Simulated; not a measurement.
# SrHfC3, a composed functional: a self-consistent calculation at fixed positions

Program: an electronic-structure code (development build), plane waves with its own PAW datasets. The cell is a known structure type with other elements put in, at an estimated volume. It was generated, and needn't be a real material.

## Input

Lengths are in Å, energies in eV and positions fractional. Keys for the starting density, mixing and convergence are left out.

```yaml
crystal:
  lattice:
    - [4.093999, 0.0, 0.0]
    - [0.0, 4.093999, 0.0]
    - [0.0, 0.0, 4.093999]
  atoms:
    - { symbol: Sr, position: [0.0, 0.0, 0.0] }
    - { symbol: Hf, position: [0.5, 0.5, 0.5] }
    - { symbol: C, position: [0.5, 0.5, 0.0] }
    - { symbol: C, position: [0.0, 0.5, 0.5] }
    - { symbol: C, position: [0.5, 0.0, 0.5] }
kpoints:
  mp_grid: { grid: [5, 5, 5], shift: [0.0, 0.0, 0.0] }
magnetization:
  spin_polarized: false
scf:
  occupations: { method: fermi_dirac }
  lower_state_search: "off"
hamiltonian:
  pseudopotentials: { kind: paw }
  xc: { exchange: { pbe: 0.47, rpw86: 0.53 }, correlation: lyp }
basis:
  ecutwfc: 420
```

## Result

- Free energy: -20063.5194 eV per cell, -4012.7039 eV per atom (its zero depends on the PAW datasets)
- Energy extrapolated to zero smearing: -20063.5030 eV per cell
- Valence electrons: 48
- k-points at the start of the run: 10
- Spin: not polarised

Electrons near each atom are the smooth valence density's integral over a sphere (radii in Å: Sr 1.40, Hf 1.40, C 1.06). The spheres may overlap, only waves up to 11 Å⁻¹ are summed, and the values aren't ionic charges.

| Atom | Electrons |
|---|---|
| Sr 1 | 8.14 |
| Hf 2 | 25.29 |
| C 3 | 3.72 |
| C 4 | 3.72 |
| C 5 | 3.72 |

Long-wave Fourier components of the smooth valence density, as its integral over the cell times exp(-iG·r), in electrons:

| h k l | d, Å | Re | Im |
|---|---|---|---|
| 0 0 1 | 4.094 | -17.4 | 0.00 |
| 0 1 0 | 4.094 | -17.4 | 0.00 |
| 1 0 0 | 4.094 | -17.4 | 0.00 |
| 0 1 1 | 2.895 | 19.3 | 0.00 |
| 0 1 -1 | 2.895 | 19.3 | 0.00 |
| 1 0 1 | 2.895 | 19.3 | 0.00 |
| 1 0 -1 | 2.895 | 19.3 | 0.00 |
| 1 1 0 | 2.895 | 19.3 | 0.00 |
| 1 -1 0 | 2.895 | 19.3 | 0.00 |
| 1 1 1 | 2.364 | -6.11 | 0.00 |
| 1 1 -1 | 2.364 | -6.11 | 0.00 |
| 1 -1 1 | 2.364 | -6.11 | 0.00 |
| 1 -1 -1 | 2.364 | -6.11 | 0.00 |
| 0 0 2 | 2.047 | 18.8 | 0.00 |

This state isn't known to be the ground state.
